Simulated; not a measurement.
# Ru4Tb4Ga4, PBE +U: a self-consistent calculation at fixed positions

Program: an electronic-structure code (development build), plane waves with its own PAW datasets. The cell is a known structure type with other elements put in, at an estimated volume. It was generated, and needn't be a real material.

## Input

Lengths are in Å, energies in eV and positions fractional. Keys for the starting density, mixing and convergence are left out.

```yaml
crystal:
  lattice:
    - [4.19282021, 0.0, 0.0]
    - [0.0, 4.19282021, 0.0]
    - [0.0, 0.0, 13.77426738]
  atoms:
    - { symbol: Ru, position: [0.75, 0.25, 0.0], spin: 2.0 }
    - { symbol: Ru, position: [0.75, 0.25, 0.5], spin: 2.0 }
    - { symbol: Ru, position: [0.25, 0.75, 0.0], spin: 2.0 }
    - { symbol: Ru, position: [0.25, 0.75, 0.5], spin: 2.0 }
    - { symbol: Tb, position: [0.25, 0.25, 0.338], spin: 6.0 }
    - { symbol: Tb, position: [0.25, 0.25, 0.838], spin: 6.0 }
    - { symbol: Tb, position: [0.75, 0.75, 0.162], spin: 6.0 }
    - { symbol: Tb, position: [0.75, 0.75, 0.662], spin: 6.0 }
    - { symbol: Ga, position: [0.25, 0.25, 0.0865] }
    - { symbol: Ga, position: [0.25, 0.25, 0.5865] }
    - { symbol: Ga, position: [0.75, 0.75, 0.4135] }
    - { symbol: Ga, position: [0.75, 0.75, 0.9135] }
kpoints:
  mp_grid: { grid: [4, 4, 2], shift: [0.0, 0.0, 0.0] }
magnetization:
  spin_polarized: true
scf:
  occupations: { method: methfessel_paxton, width: 0.0279 }
hamiltonian:
  pseudopotentials: { kind: paw }
  xc: pbe
  hubbard:
    projectors: all-electron-ortho-atomic
    sites:
      - { species: Ru, l: d, u: 3.29, j: 0.88 }
      - { species: Tb, l: f, u: 7.58, j: 0.86 }
basis:
  ecutwfc: 420
```

## Result

- Free energy: -78416.0442 eV per cell, -6534.6704 eV per atom (its zero depends on the PAW datasets)
- Energy extrapolated to zero smearing: -78416.0443 eV per cell
- Valence electrons: 192
- k-points at the start of the run: 20 (the crystal's symmetry wasn't imposed)
- Spin: collinear
- Total spin moment of the cell: about 25.5 μB

Electrons near each atom are the smooth valence density's integral over a sphere (radii in Å: Ru 1.40, Tb 1.40, Ga 1.40). The spheres may overlap, only waves up to 11 Å⁻¹ are summed, and the values aren't ionic charges. The spin moments are the program's own, from other spheres that don't overlap.

| Atom | Electrons | Spin moment, μB |
|---|---|---|
| Ru 1 | 15.51 | -0.10 |
| Ru 2 | 15.51 | -0.10 |
| Ru 3 | 15.51 | -0.10 |
| Ru 4 | 15.51 | -0.10 |
| Tb 5 | 16.68 | 6.18 |
| Tb 6 | 16.68 | 6.18 |
| Tb 7 | 16.68 | 6.18 |
| Tb 8 | 16.68 | 6.18 |
| Ga 9 | 12.65 | -0.01 |
| Ga 10 | 12.65 | -0.01 |
| Ga 11 | 12.65 | -0.01 |
| Ga 12 | 12.65 | -0.01 |

Long-wave Fourier components of the smooth valence density, as its integral over the cell times exp(-iG·r), in electrons:

| h k l | d, Å | Re | Im |
|---|---|---|---|
| 0 0 2 | 6.887 | 50.2 | 0.00 |
| 0 1 2 | 3.581 | 11.1 | 0.00 |
| 0 1 -2 | 3.581 | -11.1 | 0.00 |
| 1 0 2 | 3.581 | 11.1 | 0.00 |
| 1 0 -2 | 3.581 | -11.1 | 0.00 |
| 0 0 4 | 3.444 | -9.08 | 0.00 |
| 1 1 0 | 2.965 | -43.1 | 0.00 |
| 1 -1 0 | 2.965 | 43.1 | 0.00 |
| 1 1 2 | 2.723 | 38.3 | 0.00 |
| 1 1 -2 | 2.723 | 38.3 | 0.00 |
| 1 -1 2 | 2.723 | -38.3 | 0.00 |
| 1 -1 -2 | 2.723 | -38.3 | 0.00 |
| 0 1 4 | 2.661 | -61.0 | 0.00 |
| 0 1 -4 | 2.661 | 61.0 | 0.00 |

This state isn't known to be the ground state. An open f shell has many self-consistent states, and a run often ends in a higher one.
